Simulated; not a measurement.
# Ga2Ca, PBE with spin-orbit coupling: a self-consistent calculation at fixed positions

Program: an electronic-structure code (development build), plane waves with its own PAW datasets. The cell is a known structure type with other elements put in, at an estimated volume. It was generated, and needn't be a real material.

## Input

Lengths are in Å, energies in eV and positions fractional. Keys for the starting density, mixing and convergence are left out.

```yaml
crystal:
  lattice:
    - [4.308205, 0.0, 0.0]
    - [-2.154102, 3.731018, 0.0]
    - [0.0, 0.0, 4.103539]
  atoms:
    - { symbol: Ga, position: [0.3333, 0.6667, 0.5] }
    - { symbol: Ga, position: [0.6666, 0.3333, 0.5] }
    - { symbol: Ca, position: [0.0, 0.0, 0.0] }
kpoints:
  mp_grid: { grid: [5, 5, 5], shift: [0.0, 0.0, 0.5] }
magnetization:
  noncollinear: true
  spin_orbit: true
scf:
  occupations: { method: fermi_dirac, width: 0.0163 }
hamiltonian:
  pseudopotentials: { kind: paw_fr }
  xc: pbe
basis:
  ecutwfc: 420
```

## Result

- Free energy: -9384.4646 eV per cell, -3128.1549 eV per atom (its zero depends on the PAW datasets)
- Energy extrapolated to zero smearing: -9384.4635 eV per cell
- Valence electrons: 36
- k-points at the start of the run: 27
- Spin: spinor wavefunctions, with every site's spin moment under 0.01 μB

Electrons near each atom are the smooth valence density's integral over a sphere (radii in Å: Ga 1.40, Ca 1.40). The spheres may overlap, only waves up to 11 Å⁻¹ are summed, and the values aren't ionic charges.

| Atom | Electrons |
|---|---|
| Ga 1 | 12.21 |
| Ga 2 | 12.21 |
| Ca 3 | 8.52 |

Long-wave Fourier components of the smooth valence density, as its integral over the cell times exp(-iG·r), in electrons:

| h k l | d, Å | Re | Im |
|---|---|---|---|
| 0 0 1 | 4.104 | -14.0 | 0.00 |
| 0 1 0 | 3.731 | -3.59 | 0.00 |
| 1 0 0 | 3.731 | -3.59 | 0.00 |
| 1 -1 0 | 3.731 | -3.59 | 0.00 |
| 0 1 1 | 2.761 | 13.9 | 0.00 |
| 0 1 -1 | 2.761 | 13.9 | 0.00 |
| 1 0 1 | 2.761 | 13.9 | 0.00 |
| 1 0 -1 | 2.761 | 13.9 | 0.00 |
| 1 -1 1 | 2.761 | 13.9 | 0.00 |
| 1 -1 -1 | 2.761 | 13.9 | 0.00 |
| 1 -2 0 | 2.154 | 18.5 | 0.00 |
| 1 1 0 | 2.154 | 18.5 | 0.00 |
| 2 -1 0 | 2.154 | 18.5 | 0.01 |
| 0 0 2 | 2.052 | 17.9 | 0.00 |

This state isn't known to be the ground state.
